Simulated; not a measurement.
# Tl2Au6O2Lu6, r2SCAN: a self-consistent calculation at fixed positions

Program: an electronic-structure code (development build), plane waves with its own PAW datasets. The cell is a known structure type with other elements put in, at an estimated volume. It was generated, and needn't be a real material.

## Input

Lengths are in Å, energies in eV and positions fractional. Keys for the starting density, mixing and convergence are left out.

```yaml
crystal:
  lattice:
    - [6.813256, 0.0, 0.0]
    - [-2.398307, 7.032504, 0.0]
    - [-1.734117, -1.223446, 7.262204]
  atoms:
    - { symbol: Tl, position: [0.03837, 0.63687, 0.68988] }
    - { symbol: Tl, position: [0.96163, 0.36313, 0.31012] }
    - { symbol: Au, position: [0.3047, 0.66876, 0.95496] }
    - { symbol: Au, position: [0.6953, 0.33124, 0.04504] }
    - { symbol: Au, position: [0.2082, 0.68366, 0.44053] }
    - { symbol: Au, position: [0.7918, 0.31634, 0.55947] }
    - { symbol: Au, position: [0.8329, 0.82714, 0.71399] }
    - { symbol: Au, position: [0.1671, 0.17286, 0.28601] }
    - { symbol: O, position: [0.2294, 0.1284, 0.6736] }
    - { symbol: O, position: [0.7706, 0.8716, 0.3264] }
    - { symbol: Lu, position: [0.5111, 0.9879, 0.7549] }
    - { symbol: Lu, position: [0.4889, 0.0121, 0.2451] }
    - { symbol: Lu, position: [0.9457, 0.7504, 0.0949] }
    - { symbol: Lu, position: [0.0543, 0.2496, 0.9051] }
    - { symbol: Lu, position: [0.4738, 0.4645, 0.7075] }
    - { symbol: Lu, position: [0.5262, 0.5355, 0.2925] }
kpoints:
  mp_grid: { grid: [3, 3, 3], shift: [0.0, 0.0, 0.0] }
magnetization:
  spin_polarized: false
scf:
  occupations: { method: fermi_dirac }
  lower_state_search: "off"
hamiltonian:
  pseudopotentials: { kind: paw }
  xc: r2scan
basis:
  ecutwfc: 500
```

## Result

- Free energy: -191498.1419 eV per cell, -11968.6339 eV per atom (its zero depends on the PAW datasets)
- Energy extrapolated to zero smearing: -191498.0084 eV per cell
- Valence electrons: 302
- k-points at the start of the run: 14
- Spin: not polarised

Electrons near each atom are the smooth valence density's integral over a sphere (radii in Å: Tl 1.40, Au 1.40, O 0.95, Lu 1.40). The spheres may overlap, only waves up to 11 Å⁻¹ are summed, and the values aren't ionic charges.

| Atom | Electrons |
|---|---|
| Tl 1 | 12.21 |
| Tl 2 | 12.21 |
| Au 3 | 18.22 |
| Au 4 | 18.22 |
| Au 5 | 18.24 |
| Au 6 | 18.24 |
| Au 7 | 18.11 |
| Au 8 | 18.11 |
| O 9 | 5.51 |
| O 10 | 5.51 |
| Lu 11 | 22.76 |
| Lu 12 | 22.76 |
| Lu 13 | 22.72 |
| Lu 14 | 22.72 |
| Lu 15 | 22.75 |
| Lu 16 | 22.75 |

Long-wave Fourier components of the smooth valence density, as its integral over the cell times exp(-iG·r), in electrons:

| h k l | d, Å | Re | Im |
|---|---|---|---|
| 0 0 1 | 7.262 | 6.78 | 0.00 |
| 0 1 0 | 6.935 | -20.3 | 0.00 |
| 1 0 0 | 6.209 | -9.70 | 0.00 |
| 1 -1 0 | 5.734 | -14.4 | 0.00 |
| 1 0 -1 | 5.511 | 17.6 | 0.00 |
| 0 1 -1 | 5.492 | 9.95 | 0.00 |
| 1 -1 -1 | 4.767 | 16.4 | 0.00 |
| 0 1 1 | 4.645 | 5.65 | 0.00 |
| 1 -1 1 | 4.274 | -10.0 | 0.00 |
| 1 0 1 | 4.193 | 10.1 | 0.00 |
| 1 1 0 | 3.982 | 4.93 | 0.00 |
| 1 1 -1 | 3.970 | 13.2 | 0.00 |
| 0 0 2 | 3.631 | -55.6 | 0.00 |
| 1 -2 0 | 3.616 | -44.2 | 0.00 |

This state isn't known to be the ground state.
